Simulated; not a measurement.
# Cs2Au2Te2, a composed functional: a self-consistent calculation at fixed positions

Program: an electronic-structure code (development build), plane waves with its own PAW datasets. The cell is strained, with displaced atoms. It was generated, and needn't be a real material.

## Input

Lengths are in Å, energies in eV and positions fractional. Keys for the starting density, mixing and convergence are left out.

```yaml
crystal:
  lattice:
    - [6.16908, -0.136437, -0.023574]
    - [-0.117018, 5.346951, -0.0038]
    - [-0.027222, -0.005116, 7.374556]
  atoms:
    - { symbol: Cs, position: [0.2479, 0.497662, 0.719734] }
    - { symbol: Cs, position: [0.751558, 0.506638, 0.284706] }
    - { symbol: Au, position: [0.989548, 0.000616, 0.991225] }
    - { symbol: Au, position: [0.494519, 0.009097, 0.001265] }
    - { symbol: Te, position: [0.249262, 0.989966, 0.298949] }
    - { symbol: Te, position: [0.749749, 0.013258, 0.711614] }
kpoints:
  mp_grid: { grid: [3, 4, 3], shift: [0.0, 0.5, 0.5] }
magnetization:
  spin_polarized: false
scf:
  occupations: { method: fermi_dirac, width: 0.0101 }
  lower_state_search: "off"
hamiltonian:
  pseudopotentials: { kind: paw }
  xc: { exchange: { b88: 0.64, pbe: 0.36 }, correlation: lda }
basis:
  ecutwfc: 420
```

## Result

- Free energy: -52146.2870 eV per cell, -8691.0478 eV per atom (its zero depends on the PAW datasets)
- Energy extrapolated to zero smearing: -52146.2870 eV per cell
- Valence electrons: 88
- k-points at the start of the run: 18
- Spin: not polarised

Electrons near each atom are the smooth valence density's integral over a sphere (radii in Å: Cs 1.40, Au 1.40, Te 1.40). The spheres may overlap, only waves up to 11 Å⁻¹ are summed, and the values aren't ionic charges.

| Atom | Electrons |
|---|---|
| Cs 1 | 6.71 |
| Cs 2 | 6.70 |
| Au 3 | 17.90 |
| Au 4 | 17.87 |
| Te 5 | 14.17 |
| Te 6 | 14.24 |

Long-wave Fourier components of the smooth valence density, as the integral over the cell of the density times exp(-iG·r), in electrons:

| h k l | d, Å | Re | Im |
|---|---|---|---|
| 0 0 1 | 7.374 | 24.1 | 1.10 |
| 1 0 0 | 6.165 | 0.17 | 0.50 |
| 0 1 0 | 5.343 | 46.7 | -1.09 |
| 1 0 -1 | 4.747 | 13.6 | 0.23 |
| 1 0 1 | 4.712 | -13.8 | 2.06 |
| 0 1 -1 | 4.330 | 23.3 | -1.79 |
| 0 1 1 | 4.323 | 27.3 | -0.07 |
| 1 -1 0 | 4.128 | -1.51 | -0.34 |
| 1 1 0 | 3.952 | 1.33 | 1.19 |
| 0 0 2 | 3.687 | 0.55 | 2.79 |
| 1 -1 -1 | 3.608 | 29.3 | 0.06 |
| 1 -1 1 | 3.596 | -28.4 | 0.94 |
| 1 1 -1 | 3.492 | 27.6 | 0.83 |
| 1 1 1 | 3.475 | -28.2 | 2.98 |

This state isn't known to be the ground state.
